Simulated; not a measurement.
# Nd2Co2Si4, PBE: a self-consistent calculation at fixed positions

Program: an electronic-structure code (development build), plane waves with its own PAW datasets. The cell is a known structure type with other elements put in, at an estimated volume. It was generated, and needn't be a real material.

## Input

Lengths are in Å, energies in eV and positions fractional. Keys for the starting density, mixing and convergence are left out.

```yaml
crystal:
  lattice:
    - [4.04557702, 0.0, 0.0]
    - [2.02278851, -8.41424588, 0.0]
    - [0.0, 0.0, -3.96827349]
  atoms:
    - { symbol: Nd, position: [0.1028, 0.7944, 0.75], spin: 3.0 }
    - { symbol: Nd, position: [0.8972, 0.2056, 0.25], spin: -3.0 }
    - { symbol: Co, position: [0.7527, 0.4946, 0.75], spin: 3.0 }
    - { symbol: Co, position: [0.2473, 0.5054, 0.25], spin: -3.0 }
    - { symbol: Si, position: [0.4614, 0.0772, 0.75] }
    - { symbol: Si, position: [0.5386, 0.9228, 0.25] }
    - { symbol: Si, position: [0.3232, 0.3536, 0.75] }
    - { symbol: Si, position: [0.6768, 0.6464, 0.25] }
kpoints:
  mp_grid: { grid: [5, 2, 5], shift: [0.0, 0.5, 0.5] }
magnetization:
  spin_polarized: true
scf:
  occupations: { method: fermi_dirac }
hamiltonian:
  pseudopotentials: { kind: paw }
  xc: pbe
basis:
  ecutwfc: 420
```

## Result

- Free energy: -27463.0526 eV per cell, -3432.8816 eV per atom (its zero depends on the PAW datasets)
- Energy extrapolated to zero smearing: -27462.8988 eV per cell
- Valence electrons: 78
- k-points at the start of the run: 15
- Spin: collinear
- Total spin moment of the cell: about 0.0 μB

Electrons near each atom are the smooth valence density's integral over a sphere (radii in Å: Nd 1.40, Co 1.39, Si 1.40). The spheres may overlap, only waves up to 11 Å⁻¹ are summed, and the values aren't ionic charges. The spin moments are the program's own, from other spheres that don't overlap.

| Atom | Electrons | Spin moment, μB |
|---|---|---|
| Nd 1 | 11.64 | 3.12 |
| Nd 2 | 11.64 | -3.12 |
| Co 3 | 16.87 | 0.08 |
| Co 4 | 16.87 | -0.08 |
| Si 5 | 3.64 | 0.00 |
| Si 6 | 3.64 | 0.00 |
| Si 7 | 3.75 | 0.01 |
| Si 8 | 3.75 | -0.01 |

Long-wave Fourier components of the smooth valence density, as its integral over the cell times exp(-iG·r), in electrons:

| h k l | d, Å | Re | Im |
|---|---|---|---|
| 0 1 0 | 8.414 | -23.8 | 0.00 |
| 0 2 0 | 4.207 | 14.5 | 0.00 |
| 1 0 0 | 3.933 | 9.02 | 0.00 |
| 1 1 0 | 3.933 | 9.01 | 0.00 |
| 0 1 1 | 3.589 | -10.3 | 0.00 |
| 0 1 -1 | 3.589 | 10.3 | 0.00 |
| 1 2 0 | 3.281 | -5.88 | 0.00 |
| 1 -1 0 | 3.281 | -5.87 | 0.00 |
| 0 2 1 | 2.887 | -8.50 | 0.00 |
| 0 2 -1 | 2.887 | 8.50 | 0.00 |
| 0 3 0 | 2.805 | -31.2 | 0.00 |
| 1 0 1 | 2.794 | -15.2 | 0.00 |
| 1 0 -1 | 2.794 | 15.2 | 0.00 |
| 1 1 1 | 2.794 | 15.2 | 0.00 |

This state isn't known to be the ground state. An open f shell has many self-consistent states, and a run often ends in a higher one.
